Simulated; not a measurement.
# Pd10Sr2, r2SCAN: a self-consistent calculation at fixed positions

Program: an electronic-structure code (development build), plane waves with its own PAW datasets. The cell is a slab in vacuum. It was generated, and needn't be a real material.

## Input

Lengths are in Å, energies in eV and positions fractional. Keys for the starting density, mixing and convergence are left out.

```yaml
crystal:
  lattice:
    - [5.500101, 0.0, 0.0]
    - [2.706656, 6.737765, 0.0]
    - [0.0, 0.0, 22.28986872]
  atoms:
    - { symbol: Pd, position: [0.460452, 0.067339, 0.42983098] }
    - { symbol: Pd, position: [0.60594, 0.629275, 0.57290235] }
    - { symbol: Pd, position: [0.809351, 0.277007, 0.47909228] }
    - { symbol: Pd, position: [0.039206, 0.799406, 0.61866083] }
    - { symbol: Pd, position: [0.55671, 0.42917, 0.38133917] }
    - { symbol: Pd, position: [0.760704, 0.930095, 0.52697668] }
    - { symbol: Pd, position: [0.618636, 0.679563, 0.4634479] }
    - { symbol: Pd, position: [0.861659, 0.179286, 0.59298328] }
    - { symbol: Pd, position: [0.049624, 0.438855, 0.38755852] }
    - { symbol: Pd, position: [0.224874, 0.935852, 0.52441054] }
    - { symbol: Sr, position: [0.028447, 0.916458, 0.38546545] }
    - { symbol: Sr, position: [0.2582, 0.44434, 0.5294158] }
kpoints:
  mp_grid: { grid: [4, 3, 1], shift: [0.5, 0.0, 0.0] }
magnetization:
  spin_polarized: false
scf:
  occupations: { method: methfessel_paxton, width: 0.0491 }
  lower_state_search: "off"
hamiltonian:
  pseudopotentials: { kind: paw }
  xc: r2scan
efield:
  axis: 3
  dipole_correction: true
basis:
  ecutwfc: 500
```

## Result

- Free energy: -76964.2353 eV per cell, -6413.6863 eV per atom (its zero depends on the PAW datasets)
- Energy extrapolated to zero smearing: -76964.2347 eV per cell
- Valence electrons: 200
- k-points at the start of the run: 6
- Spin: not polarised

Electrons near each atom are the smooth valence density's integral over a sphere (radii in Å: Pd 1.40, Sr 1.40). The spheres may overlap, only waves up to 11 Å⁻¹ are summed, and the values aren't ionic charges.

| Atom | Electrons |
|---|---|
| Pd 1 | 17.21 |
| Pd 2 | 17.25 |
| Pd 3 | 17.28 |
| Pd 4 | 17.20 |
| Pd 5 | 17.17 |
| Pd 6 | 17.38 |
| Pd 7 | 17.34 |
| Pd 8 | 17.25 |
| Pd 9 | 17.12 |
| Pd 10 | 17.34 |
| Sr 11 | 7.97 |
| Sr 12 | 8.03 |

Long-wave Fourier components of the smooth valence density, as its integral over the cell times exp(-iG·r), in electrons:

| h k l | d, Å | Re | Im |
|---|---|---|---|
| 0 0 1 | 22.290 | -174 | -6.76 |
| 0 0 2 | 11.145 | 109 | 7.88 |
| 0 0 3 | 7.430 | -35.5 | -1.86 |
| 0 1 0 | 6.738 | 5.10 | 6.00 |
| 0 1 1 | 6.449 | -25.2 | 11.0 |
| 0 1 -1 | 6.449 | 8.90 | -22.4 |
| 0 1 2 | 5.766 | 41.2 | -18.9 |
| 0 1 -2 | 5.766 | -10.7 | 29.2 |
| 0 0 4 | 5.572 | -17.5 | -7.75 |
| 1 0 0 | 5.104 | 2.29 | 30.8 |
| 1 1 0 | 5.081 | 24.8 | -15.3 |
| 0 1 3 | 4.991 | -44.9 | 13.6 |
| 0 1 -3 | 4.991 | 2.13 | -23.6 |
| 1 0 1 | 4.975 | -2.89 | -14.3 |

This state isn't known to be the ground state.
